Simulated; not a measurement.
# Mn2Sn4S8, PBE: a self-consistent calculation at fixed positions

Program: an electronic-structure code (development build), plane waves with its own PAW datasets. The cell is a known structure type with other elements put in, then strained and with its atoms displaced. It was generated, and needn't be a real material.

## Input

Lengths are in Å, energies in eV and positions fractional. Keys for the starting density, mixing and convergence are left out.

```yaml
crystal:
  lattice:
    - [0.033524, 5.492571, 5.447762]
    - [5.513519, -0.041247, 5.522533]
    - [5.461329, 5.515151, 0.010944]
  atoms:
    - { symbol: Mn, position: [0.002855, 0.997017, 0.990893] }
    - { symbol: Mn, position: [0.252275, 0.245073, 0.25668] }
    - { symbol: Sn, position: [0.62194, 0.621393, 0.624783] }
    - { symbol: Sn, position: [0.120883, 0.637025, 0.62328] }
    - { symbol: Sn, position: [0.629008, 0.623379, 0.125869] }
    - { symbol: Sn, position: [0.620403, 0.119758, 0.62716] }
    - { symbol: S, position: [0.376028, 0.380196, 0.389639] }
    - { symbol: S, position: [0.398461, 0.871852, 0.872641] }
    - { symbol: S, position: [0.391024, 0.378866, 0.854931] }
    - { symbol: S, position: [0.858107, 0.395832, 0.874694] }
    - { symbol: S, position: [0.846829, 0.385251, 0.382621] }
    - { symbol: S, position: [0.864722, 0.866452, 0.872361] }
    - { symbol: S, position: [0.383775, 0.845254, 0.384013] }
    - { symbol: S, position: [0.85839, 0.873057, 0.403482] }
kpoints:
  mp_grid: { grid: [3, 3, 3], shift: [0.0, 0.5, 0.5] }
magnetization:
  spin_polarized: false
scf:
  occupations: { method: fermi_dirac }
  lower_state_search: "off"
hamiltonian:
  pseudopotentials: { kind: paw }
  xc: pbe
basis:
  ecutwfc: 420
```

## Result

- Free energy: -39111.2605 eV per cell, -2793.6615 eV per atom (its zero depends on the PAW datasets)
- Energy extrapolated to zero smearing: -39110.9662 eV per cell
- Valence electrons: 134
- k-points at the start of the run: 14
- Spin: not polarised

Electrons near each atom are the smooth valence density's integral over a sphere (radii in Å: Mn 1.40, Sn 1.40, S 1.32). The spheres may overlap, only waves up to 11 Å⁻¹ are summed, and the values aren't ionic charges.

| Atom | Electrons |
|---|---|
| Mn 1 | 14.01 |
| Mn 2 | 14.00 |
| Sn 3 | 12.18 |
| Sn 4 | 12.17 |
| Sn 5 | 12.19 |
| Sn 6 | 12.19 |
| S 7 | 5.28 |
| S 8 | 5.31 |
| S 9 | 5.28 |
| S 10 | 5.27 |
| S 11 | 5.30 |
| S 12 | 5.32 |
| S 13 | 5.32 |
| S 14 | 5.30 |

Long-wave Fourier components of the smooth valence density, as its integral over the cell times exp(-iG·r), in electrons:

| h k l | d, Å | Re | Im |
|---|---|---|---|
| 0 1 0 | 6.406 | -4.21 | 6.05 |
| 1 1 1 | 6.342 | -5.60 | -4.24 |
| 0 0 1 | 6.325 | -5.78 | 6.06 |
| 1 0 0 | 6.290 | -6.22 | 5.75 |
| 1 0 1 | 5.524 | 0.20 | 1.26 |
| 1 1 0 | 5.479 | 0.27 | -0.21 |
| 0 1 1 | 5.470 | -0.45 | 1.24 |
| 0 1 -1 | 3.913 | 23.8 | -1.08 |
| 1 2 1 | 3.902 | 23.8 | -2.77 |
| 1 -1 0 | 3.893 | 23.9 | -2.34 |
| 1 1 2 | 3.881 | 23.7 | 0.81 |
| 2 1 1 | 3.868 | 23.7 | -0.16 |
| 1 0 -1 | 3.841 | 23.7 | 0.51 |
| 1 -1 1 | 3.344 | 22.6 | -22.8 |

This state isn't known to be the ground state.
